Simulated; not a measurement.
# Bi8O4Cl4, PBE: a self-consistent calculation at fixed positions

Program: an electronic-structure code (development build), plane waves with its own PAW datasets. The cell is a known structure type with other elements put in, then strained and with its atoms displaced. It was generated, and needn't be a real material.

## Input

Lengths are in Å, energies in eV and positions fractional. Keys for the starting density, mixing and convergence are left out.

```yaml
crystal:
  lattice:
    - [-0.228588, 5.999005, -0.017856]
    - [2.237799, -3.097867, 5.642466]
    - [7.899453, -0.278718, -5.706763]
  atoms:
    - { symbol: Bi, position: [0.586009, 0.516336, 0.494292] }
    - { symbol: Bi, position: [0.955072, 0.510711, 0.983187] }
    - { symbol: Bi, position: [0.557283, 0.974014, 0.721215] }
    - { symbol: Bi, position: [0.363673, 0.995743, 0.247777] }
    - { symbol: Bi, position: [0.223818, 0.098085, 0.896317] }
    - { symbol: Bi, position: [0.142983, 0.891191, 0.620277] }
    - { symbol: Bi, position: [0.732267, 0.917513, 0.102513] }
    - { symbol: Bi, position: [0.826071, 0.092865, 0.399639] }
    - { symbol: O, position: [0.286294, 0.155287, 0.441202] }
    - { symbol: O, position: [0.08474, 0.824586, 0.056995] }
    - { symbol: O, position: [0.791905, 0.894309, 0.573245] }
    - { symbol: O, position: [0.871495, 0.132136, 0.931355] }
    - { symbol: Cl, position: [0.456633, 0.391885, 0.142267] }
    - { symbol: Cl, position: [0.138067, 0.646692, 0.383903] }
    - { symbol: Cl, position: [0.46969, 0.554089, 0.856116] }
    - { symbol: Cl, position: [0.863987, 0.407978, 0.633176] }
kpoints:
  mp_grid: { grid: [4, 3, 2], shift: [0.5, 0.0, 0.0] }
magnetization:
  spin_polarized: false
scf:
  occupations: { method: fermi_dirac }
  lower_state_search: "off"
hamiltonian:
  pseudopotentials: { kind: paw }
  xc: pbe
basis:
  ecutwfc: 420
```

## Result

- Free energy: -105745.4679 eV per cell, -6609.0917 eV per atom (its zero depends on the PAW datasets)
- Energy extrapolated to zero smearing: -105745.3195 eV per cell
- Valence electrons: 172
- k-points at the start of the run: 12
- Spin: not polarised

Electrons near each atom are the smooth valence density's integral over a sphere (radii in Å: Bi 1.40, O 0.95, Cl 1.28). The spheres may overlap, only waves up to 11 Å⁻¹ are summed, and the values aren't ionic charges.

| Atom | Electrons |
|---|---|
| Bi 1 | 12.84 |
| Bi 2 | 13.06 |
| Bi 3 | 13.11 |
| Bi 4 | 13.00 |
| Bi 5 | 12.92 |
| Bi 6 | 13.30 |
| Bi 7 | 12.88 |
| Bi 8 | 12.92 |
| O 9 | 5.62 |
| O 10 | 5.83 |
| O 11 | 5.72 |
| O 12 | 5.60 |
| Cl 13 | 6.23 |
| Cl 14 | 6.27 |
| Cl 15 | 6.20 |
| Cl 16 | 6.30 |

Long-wave Fourier components of the smooth valence density, as its integral over the cell times exp(-iG·r), in electrons:

| h k l | d, Å | Re | Im |
|---|---|---|---|
| 0 0 1 | 9.388 | -2.57 | 3.53 |
| 0 1 0 | 5.805 | 35.7 | 3.68 |
| 0 1 -1 | 5.649 | -0.40 | -0.40 |
| 1 -1 0 | 5.431 | -0.71 | -11.4 |
| 1 0 0 | 5.216 | 0.77 | 4.39 |
| 1 0 -1 | 4.950 | 9.19 | -8.25 |
| 1 -1 1 | 4.831 | -0.48 | 2.46 |
| 0 0 2 | 4.694 | 22.5 | -1.64 |
| 1 -1 -1 | 4.581 | -4.64 | 3.73 |
| 0 1 1 | 4.441 | -3.44 | -2.93 |
| 1 0 1 | 4.249 | 9.15 | -1.52 |
| 0 1 -2 | 4.237 | -45.5 | 6.01 |
| 1 0 -2 | 3.847 | 13.2 | 10.1 |
| 1 -1 2 | 3.664 | 10.9 | -0.65 |

This state isn't known to be the ground state.
